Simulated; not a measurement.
# SnNbRh, PBE: a self-consistent calculation at fixed positions

Program: an electronic-structure code (development build), plane waves with its own PAW datasets. The cell matches entry 1523921 of the Crystallography Open Database, at 0.980 times its volume per atom.

## Input

Lengths are in Å, energies in eV and positions fractional. Keys for the starting density, mixing and convergence are left out.

```yaml
crystal:
  lattice:
    - [0.0, 3.045638, 3.045638]
    - [3.045638, 0.0, 3.045638]
    - [3.045638, 3.045638, 0.0]
  atoms:
    - { symbol: Sn, position: [0.25, 0.25, 0.25] }
    - { symbol: Nb, position: [0.0, 0.0, 0.0] }
    - { symbol: Rh, position: [0.5, 0.5, 0.5] }
kpoints:
  mp_grid: { grid: [5, 5, 5], shift: [0.0, 0.0, 0.0] }
magnetization:
  spin_polarized: false
scf:
  occupations: { method: fermi_dirac }
  lower_state_search: "off"
hamiltonian:
  pseudopotentials: { kind: paw }
  xc: pbe
basis:
  ecutwfc: 420
```

## Result

- Free energy: -16978.1220 eV per cell, -5659.3740 eV per atom (its zero depends on the PAW datasets)
- Energy extrapolated to zero smearing: -16978.0648 eV per cell
- Valence electrons: 44
- k-points at the start of the run: 10
- Spin: not polarised

Electrons near each atom are the smooth valence density's integral over a sphere (radii in Å: Sn 1.40, Nb 1.40, Rh 1.40). The spheres may overlap, only waves up to 11 Å⁻¹ are summed, and the values aren't ionic charges.

| Atom | Electrons |
|---|---|
| Sn 1 | 12.93 |
| Nb 2 | 11.38 |
| Rh 3 | 16.37 |

Long-wave Fourier components of the smooth valence density, as its integral over the cell times exp(-iG·r), in electrons:

| h k l | d, Å | Re | Im |
|---|---|---|---|
| 0 0 1 | 3.517 | -4.18 | -9.22 |
| 0 1 0 | 3.517 | -4.18 | -9.22 |
| 1 0 0 | 3.517 | -4.18 | -9.22 |
| 1 1 1 | 3.517 | -4.18 | 9.22 |
| 0 1 1 | 3.046 | 9.38 | 0.00 |
| 1 0 1 | 3.046 | 9.38 | 0.00 |
| 1 1 0 | 3.046 | 9.38 | 0.00 |
| 0 1 -1 | 2.154 | 17.4 | 0.00 |
| 1 0 -1 | 2.154 | 17.4 | 0.00 |
| 1 1 2 | 2.154 | 17.4 | 0.00 |
| 1 2 1 | 2.154 | 17.4 | 0.00 |
| 1 -1 0 | 2.154 | 17.4 | 0.00 |
| 2 1 1 | 2.154 | 17.4 | 0.00 |
| 0 1 2 | 1.837 | -2.61 | 4.52 |

This state isn't known to be the ground state.
